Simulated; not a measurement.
# Ru2Si2Ce, PBE: a self-consistent calculation at fixed positions

Program: an electronic-structure code (development build), plane waves with its own PAW datasets. The cell is strained, with displaced atoms. It was generated, and needn't be a real material.

## Input

Lengths are in Å, energies in eV and positions fractional. Keys for the starting density, mixing and convergence are left out.

```yaml
crystal:
  lattice:
    - [0.060646, 4.372556, -0.028079]
    - [4.309776, 0.060646, -0.039149]
    - [2.23102, 2.249456, -5.036422]
  atoms:
    - { symbol: Ru, position: [0.79505, 0.287665, 0.469064] }
    - { symbol: Ru, position: [0.223733, 0.743135, 0.460914] }
    - { symbol: Si, position: [0.380818, 0.357553, 0.26945] }
    - { symbol: Si, position: [0.649623, 0.680168, 0.714423] }
    - { symbol: Ce, position: [0.983811, 0.976976, 0.002857] }
kpoints:
  mp_grid: { grid: [5, 5, 4], shift: [0.5, 0.0, 0.0] }
magnetization:
  spin_polarized: false
scf:
  occupations: { method: cold, width: 0.1216 }
  lower_state_search: "off"
hamiltonian:
  pseudopotentials: { kind: paw }
  xc: pbe
basis:
  ecutwfc: 420
```

## Result

- Free energy: -19607.7423 eV per cell, -3921.5485 eV per atom (its zero depends on the PAW datasets)
- Energy extrapolated to zero smearing: -19607.7367 eV per cell
- Valence electrons: 52
- k-points at the start of the run: 51
- Spin: not polarised

Electrons near each atom are the smooth valence density's integral over a sphere (radii in Å: Ru 1.40, Si 1.40, Ce 1.40). The spheres may overlap, only waves up to 11 Å⁻¹ are summed, and the values aren't ionic charges.

| Atom | Electrons |
|---|---|
| Ru 1 | 15.33 |
| Ru 2 | 15.36 |
| Si 3 | 3.85 |
| Si 4 | 3.57 |
| Ce 5 | 9.25 |

Long-wave Fourier components of the smooth valence density, as its integral over the cell times exp(-iG·r), in electrons:

| h k l | d, Å | Re | Im |
|---|---|---|---|
| 0 0 1 | 5.002 | -18.5 | -6.00 |
| 1 0 1 | 4.024 | -1.62 | -0.27 |
| 1 0 0 | 3.987 | 9.40 | 0.62 |
| 0 1 1 | 3.983 | 7.65 | 1.55 |
| 0 1 0 | 3.931 | 1.23 | 1.54 |
| 1 1 1 | 3.112 | -11.5 | -0.52 |
| 1 -1 0 | 3.026 | -12.7 | -0.89 |
| 1 1 2 | 2.669 | 18.5 | 5.19 |
| 1 0 2 | 2.667 | 9.21 | 1.99 |
| 0 1 2 | 2.660 | 1.64 | -0.73 |
| 1 0 -1 | 2.635 | 1.42 | 1.17 |
| 1 1 0 | 2.616 | 18.4 | -1.46 |
| 0 1 -1 | 2.614 | 6.42 | -0.25 |
| 1 -1 -1 | 2.594 | 19.6 | -3.09 |

This state isn't known to be the ground state.
